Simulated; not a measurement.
# YbSe2Na, PBEsol: a self-consistent calculation at fixed positions

Program: an electronic-structure code (development build), plane waves with its own PAW datasets. The cell is a known structure type with other elements put in, at an estimated volume. It was generated, and needn't be a real material.

## Input

Lengths are in Å, energies in eV and positions fractional. Keys for the starting density, mixing and convergence are left out.

```yaml
crystal:
  lattice:
    - [4.081216, 0.0, 0.0]
    - [-2.040608, 3.534438, 0.0]
    - [-2.040608, 1.178146, 6.882234]
  atoms:
    - { symbol: Yb, position: [0.0, 0.0, 0.0] }
    - { symbol: Se, position: [0.25723, 0.74277, 0.77169] }
    - { symbol: Se, position: [0.74277, 0.25723, 0.22831] }
    - { symbol: Na, position: [0.5, 0.5, 0.5] }
kpoints:
  mp_grid: { grid: [5, 5, 3], shift: [0.5, 0.5, 0.5] }
magnetization:
  spin_polarized: false
scf:
  occupations: { method: fermi_dirac, width: 0.0732 }
  lower_state_search: "off"
hamiltonian:
  pseudopotentials: { kind: paw }
  xc: pbesol
basis:
  ecutwfc: 420
```

## Result

- Free energy: -26006.6644 eV per cell, -6501.6661 eV per atom (its zero depends on the PAW datasets)
- Energy extrapolated to zero smearing: -26006.6097 eV per cell
- Valence electrons: 65
- k-points at the start of the run: 24
- Spin: not polarised

Electrons near each atom are the smooth valence density's integral over a sphere (radii in Å: Yb 1.40, Se 1.40, Na 1.40). The spheres may overlap, only waves up to 11 Å⁻¹ are summed, and the values aren't ionic charges.

| Atom | Electrons |
|---|---|
| Yb 1 | 21.99 |
| Se 2 | 15.06 |
| Se 3 | 15.06 |
| Na 4 | 8.26 |

Long-wave Fourier components of the smooth valence density, as its integral over the cell times exp(-iG·r), in electrons:

| h k l | d, Å | Re | Im |
|---|---|---|---|
| 0 0 1 | 6.882 | 17.6 | 0.00 |
| 0 1 0 | 3.484 | 9.60 | 0.00 |
| 1 0 0 | 3.484 | 9.60 | 0.00 |
| 1 -1 -1 | 3.484 | 9.60 | 0.00 |
| 0 0 2 | 3.441 | 1.78 | 0.00 |
| 1 0 -1 | 3.344 | 1.04 | 0.00 |
| 0 1 1 | 3.344 | 1.04 | 0.00 |
| 1 -1 0 | 3.344 | 1.03 | 0.00 |
| 0 1 -1 | 2.916 | 43.7 | 0.00 |
| 1 -1 -2 | 2.916 | 43.7 | 0.00 |
| 1 0 1 | 2.916 | 43.7 | 0.00 |
| 0 1 2 | 2.685 | 4.36 | 0.00 |
| 1 0 -2 | 2.685 | 4.36 | 0.00 |
| 1 -1 1 | 2.685 | 4.36 | 0.00 |

This state isn't known to be the ground state.
